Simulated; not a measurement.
# Sr2GaIrO6, r2SCAN: a self-consistent calculation at fixed positions

Program: an electronic-structure code (development build), plane waves with its own PAW datasets. The cell is a known structure type with other elements put in, at an estimated volume. It was generated, and needn't be a real material.

## Input

Lengths are in Å, energies in eV and positions fractional. Keys for the starting density, mixing and convergence are left out.

```yaml
crystal:
  lattice:
    - [0.0, 5.51785, 0.0]
    - [5.51785, 0.0, 0.0]
    - [2.758925, 2.758925, -3.906704]
  atoms:
    - { symbol: Sr, position: [0.75, 0.25, 0.5] }
    - { symbol: Sr, position: [0.25, 0.75, 0.5] }
    - { symbol: Ga, position: [0.0, 0.0, 0.0] }
    - { symbol: Ir, position: [0.5, 0.5, 0.0] }
    - { symbol: O, position: [0.2499, 0.2499, 0.5002] }
    - { symbol: O, position: [0.7501, 0.7501, 0.4998] }
    - { symbol: O, position: [0.2327, 0.2671, 0.0] }
    - { symbol: O, position: [0.2671, 0.7673, 0.0] }
    - { symbol: O, position: [0.7673, 0.7329, 0.0] }
    - { symbol: O, position: [0.7329, 0.2327, 0.0] }
kpoints:
  mp_grid: { grid: [4, 4, 5], shift: [0.0, 0.0, 0.0] }
magnetization:
  spin_polarized: false
scf:
  occupations: { method: fermi_dirac }
  lower_state_search: "off"
hamiltonian:
  pseudopotentials: { kind: paw }
  xc: r2scan
basis:
  ecutwfc: 500
```

## Result

- Free energy: -26266.4345 eV per cell, -2626.6434 eV per atom (its zero depends on the PAW datasets)
- Energy extrapolated to zero smearing: -26266.3394 eV per cell
- Valence electrons: 86
- k-points at the start of the run: 42
- Spin: not polarised

Electrons near each atom are the smooth valence density's integral over a sphere (radii in Å: Sr 1.40, Ga 1.40, Ir 1.40, O 0.95). The spheres may overlap, only waves up to 11 Å⁻¹ are summed, and the values aren't ionic charges.

| Atom | Electrons |
|---|---|
| Sr 1 | 8.04 |
| Sr 2 | 8.04 |
| Ga 3 | 13.05 |
| Ir 4 | 16.75 |
| O 5 | 5.77 |
| O 6 | 5.77 |
| O 7 | 5.77 |
| O 8 | 5.77 |
| O 9 | 5.77 |
| O 10 | 5.77 |

Long-wave Fourier components of the smooth valence density, as its integral over the cell times exp(-iG·r), in electrons:

| h k l | d, Å | Re | Im |
|---|---|---|---|
| 0 1 0 | 4.507 | -2.25 | 0.00 |
| 0 1 1 | 4.507 | -2.25 | 0.00 |
| 1 0 0 | 4.507 | -2.25 | 0.00 |
| 1 0 1 | 4.507 | -2.25 | 0.00 |
| 0 0 1 | 3.907 | 20.2 | 0.00 |
| 1 1 1 | 3.902 | 19.9 | 0.00 |
| 1 -1 0 | 3.902 | 19.9 | 0.00 |
| 1 1 0 | 2.761 | 17.1 | 0.00 |
| 1 1 2 | 2.761 | 17.1 | 0.00 |
| 1 -1 1 | 2.761 | 17.1 | 0.00 |
| 1 -1 -1 | 2.761 | 17.1 | 0.00 |
| 0 2 1 | 2.759 | 17.7 | 0.00 |
| 2 0 1 | 2.759 | 17.7 | 0.00 |
| 0 1 2 | 2.355 | 0.41 | 0.00 |

This state isn't known to be the ground state.
